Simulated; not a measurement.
# Ca2IP, a composed functional: a self-consistent calculation at fixed positions

Program: an electronic-structure code (development build), plane waves with its own PAW datasets. The cell is strained, with displaced atoms. It was generated, and needn't be a real material.

## Input

Lengths are in Å, energies in eV and positions fractional. Keys for the starting density, mixing and convergence are left out.

```yaml
crystal:
  lattice:
    - [4.255959, 0.005329, -0.043082]
    - [-2.123364, 3.586992, 0.042334]
    - [-2.200378, 1.235091, 7.539948]
  atoms:
    - { symbol: Ca, position: [0.248079, 0.819503, 0.678889] }
    - { symbol: Ca, position: [0.717387, 0.243286, 0.288964] }
    - { symbol: I, position: [0.048695, 0.961145, 0.028549] }
    - { symbol: P, position: [0.504941, 0.493178, 0.49839] }
kpoints:
  mp_grid: { grid: [5, 5, 3], shift: [0.5, 0.0, 0.5] }
magnetization:
  spin_polarized: false
scf:
  occupations: { method: fermi_dirac }
  lower_state_search: "off"
hamiltonian:
  pseudopotentials: { kind: paw }
  xc: { exchange: rpbe, correlation: lda }
basis:
  ecutwfc: 420
```

## Result

- Free energy: -12047.5259 eV per cell, -3011.8815 eV per atom (its zero depends on the PAW datasets)
- Energy extrapolated to zero smearing: -12047.5259 eV per cell
- Valence electrons: 42
- k-points at the start of the run: 38
- Spin: not polarised

Electrons near each atom are the smooth valence density's integral over a sphere (radii in Å: Ca 1.40, I 1.40, P 1.39). The spheres may overlap, only waves up to 11 Å⁻¹ are summed, and the values aren't ionic charges.

| Atom | Electrons |
|---|---|
| Ca 1 | 8.51 |
| Ca 2 | 8.52 |
| I 3 | 15.27 |
| P 4 | 4.68 |

Long-wave Fourier components of the smooth valence density, as the integral over the cell of the density times exp(-iG·r), in electrons:

| h k l | d, Å | Re | Im |
|---|---|---|---|
| 0 0 1 | 7.510 | 4.70 | -3.43 |
| 0 0 2 | 3.755 | 4.25 | -6.27 |
| 1 -1 -1 | 3.622 | 10.8 | -3.52 |
| 1 0 0 | 3.611 | 7.21 | -3.57 |
| 0 1 0 | 3.539 | 11.5 | 2.05 |
| 1 0 -1 | 3.497 | 2.59 | -1.66 |
| 1 -1 0 | 3.454 | 0.41 | -9.95 |
| 0 1 1 | 3.431 | 1.48 | 2.06 |
| 1 -1 -2 | 3.099 | 22.2 | -1.18 |
| 1 0 1 | 3.056 | 22.0 | -2.57 |
| 0 1 -1 | 3.012 | 20.2 | 1.54 |
| 1 0 -2 | 2.859 | 15.8 | -0.14 |
| 0 1 2 | 2.823 | 12.7 | -1.19 |
| 1 -1 1 | 2.808 | 10.2 | -4.31 |

This state isn't known to be the ground state.
